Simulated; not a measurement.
# BaSnAg2Se4, PBE with spin-orbit coupling: a self-consistent calculation at fixed positions

Program: an electronic-structure code (development build), plane waves with its own PAW datasets. The cell matches entry 4000566 of the Crystallography Open Database, at 1.034 times its volume per atom.

## Input

Lengths are in Å, energies in eV and positions fractional. Keys for the starting density, mixing and convergence are left out.

```yaml
crystal:
  lattice:
    - [-3.597571, 3.791723, 4.215469]
    - [3.597571, -3.791723, 4.215469]
    - [3.597571, 3.791723, -4.215469]
  atoms:
    - { symbol: Ba, position: [0.0, 0.0, 0.0] }
    - { symbol: Sn, position: [0.5, 0.5, 0.0] }
    - { symbol: Ag, position: [0.69269, 0.19269, 0.5] }
    - { symbol: Ag, position: [0.30731, 0.80731, 0.5] }
    - { symbol: Se, position: [0.52386, 0.53313, 0.40103] }
    - { symbol: Se, position: [0.1321, 0.12283, 0.59897] }
    - { symbol: Se, position: [0.47614, 0.87717, 0.00927] }
    - { symbol: Se, position: [0.8679, 0.46687, 0.99073] }
kpoints:
  mp_grid: { grid: [3, 4, 4], shift: [0.0, 0.0, 0.5] }
magnetization:
  noncollinear: true
  spin_orbit: true
scf:
  occupations: { method: gaussian, width: 0.027 }
hamiltonian:
  pseudopotentials: { kind: paw_fr }
  xc: pbe
basis:
  ecutwfc: 420
```

## Result

- Free energy: -49049.3409 eV per cell, -6131.1676 eV per atom (its zero depends on the PAW datasets)
- Energy extrapolated to zero smearing: -49049.3409 eV per cell
- Valence electrons: 126
- k-points at the start of the run: 24
- Spin: spinor wavefunctions, with every site's spin moment under 0.01 μB

Electrons near each atom are the smooth valence density's integral over a sphere (radii in Å: Ba 1.40, Sn 1.40, Ag 1.40, Se 1.40). The spheres may overlap, only waves up to 11 Å⁻¹ are summed, and the values aren't ionic charges.

| Atom | Electrons |
|---|---|
| Ba 1 | 7.29 |
| Sn 2 | 12.32 |
| Ag 3 | 17.99 |
| Ag 4 | 17.99 |
| Se 5 | 15.04 |
| Se 6 | 15.04 |
| Se 7 | 15.04 |
| Se 8 | 15.04 |

Long-wave Fourier components of the smooth valence density, as its integral over the cell times exp(-iG·r), in electrons:

| h k l | d, Å | Re | Im |
|---|---|---|---|
| 0 1 -1 | 5.638 | -25.3 | 0.00 |
| 1 0 0 | 5.638 | -25.3 | 0.00 |
| 0 1 0 | 5.473 | -0.29 | 0.00 |
| 1 0 -1 | 5.473 | -0.29 | 0.00 |
| 0 0 1 | 5.220 | -9.84 | 0.00 |
| 1 -1 0 | 5.220 | -9.84 | 0.00 |
| 1 1 -1 | 4.215 | -36.1 | 0.00 |
| 1 -1 1 | 3.792 | 4.86 | 0.00 |
| 1 -1 -1 | 3.598 | 1.13 | 0.00 |
| 1 1 0 | 3.280 | 30.4 | -34.6 |
| 1 1 -2 | 3.280 | 30.4 | -34.6 |
| 2 0 -1 | 3.280 | 30.4 | 34.6 |
| 0 2 -1 | 3.280 | 30.4 | 34.6 |
| 0 1 -2 | 3.117 | 9.00 | 23.9 |

This state isn't known to be the ground state.
